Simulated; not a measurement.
# Au2K2Sb2, PBE: a self-consistent calculation at fixed positions

Program: an electronic-structure code (development build), plane waves with its own PAW datasets. The cell is a known structure type with other elements put in, at an estimated volume. It was generated, and needn't be a real material.

## Input

Lengths are in Å, energies in eV and positions fractional. Keys for the starting density, mixing and convergence are left out.

```yaml
crystal:
  lattice:
    - [2.418002, 4.188099, 0.0]
    - [-2.418002, 4.188099, 0.0]
    - [0.0, 0.0, 8.177948]
  atoms:
    - { symbol: Au, position: [0.3333, 0.3334, 0.25] }
    - { symbol: Au, position: [0.6666, 0.6667, 0.75] }
    - { symbol: K, position: [0.0, 0.0, 0.0] }
    - { symbol: K, position: [0.0, 0.0, 0.5] }
    - { symbol: Sb, position: [0.3333, 0.3334, 0.75] }
    - { symbol: Sb, position: [0.6666, 0.6667, 0.25] }
kpoints:
  mp_grid: { grid: [4, 4, 3], shift: [0.0, 0.0, 0.0] }
magnetization:
  spin_polarized: false
scf:
  occupations: { method: gaussian, width: 0.0287 }
  lower_state_search: "off"
hamiltonian:
  pseudopotentials: { kind: paw }
  xc: pbe
basis:
  ecutwfc: 420
```

## Result

- Free energy: -42344.6217 eV per cell, -7057.4369 eV per atom (its zero depends on the PAW datasets)
- Energy extrapolated to zero smearing: -42344.6178 eV per cell
- Valence electrons: 86
- k-points at the start of the run: 14
- Spin: not polarised

Electrons near each atom are the smooth valence density's integral over a sphere (radii in Å: Au 1.40, K 1.40, Sb 1.40). The spheres may overlap, only waves up to 11 Å⁻¹ are summed, and the values aren't ionic charges.

| Atom | Electrons |
|---|---|
| Au 1 | 17.80 |
| Au 2 | 17.80 |
| K 3 | 7.89 |
| K 4 | 7.89 |
| Sb 5 | 13.08 |
| Sb 6 | 13.08 |

Long-wave Fourier components of the smooth valence density, as its integral over the cell times exp(-iG·r), in electrons:

| h k l | d, Å | Re | Im |
|---|---|---|---|
| 0 1 0 | 4.188 | -13.0 | 0.01 |
| 1 0 0 | 4.188 | -13.0 | -0.01 |
| 1 1 0 | 4.188 | -13.0 | 0.00 |
| 0 0 2 | 4.089 | -38.2 | 0.00 |
| 0 1 1 | 3.728 | -5.87 | 0.00 |
| 0 1 -1 | 3.728 | 5.87 | 0.00 |
| 1 0 1 | 3.728 | -5.87 | 0.00 |
| 1 0 -1 | 3.728 | 5.87 | 0.00 |
| 1 1 1 | 3.728 | 5.87 | 0.00 |
| 1 1 -1 | 3.728 | -5.87 | 0.00 |
| 0 1 2 | 2.926 | 29.9 | -0.01 |
| 0 1 -2 | 2.926 | 29.9 | -0.01 |
| 1 0 2 | 2.926 | 29.9 | 0.01 |
| 1 0 -2 | 2.926 | 29.9 | 0.01 |

This state isn't known to be the ground state.
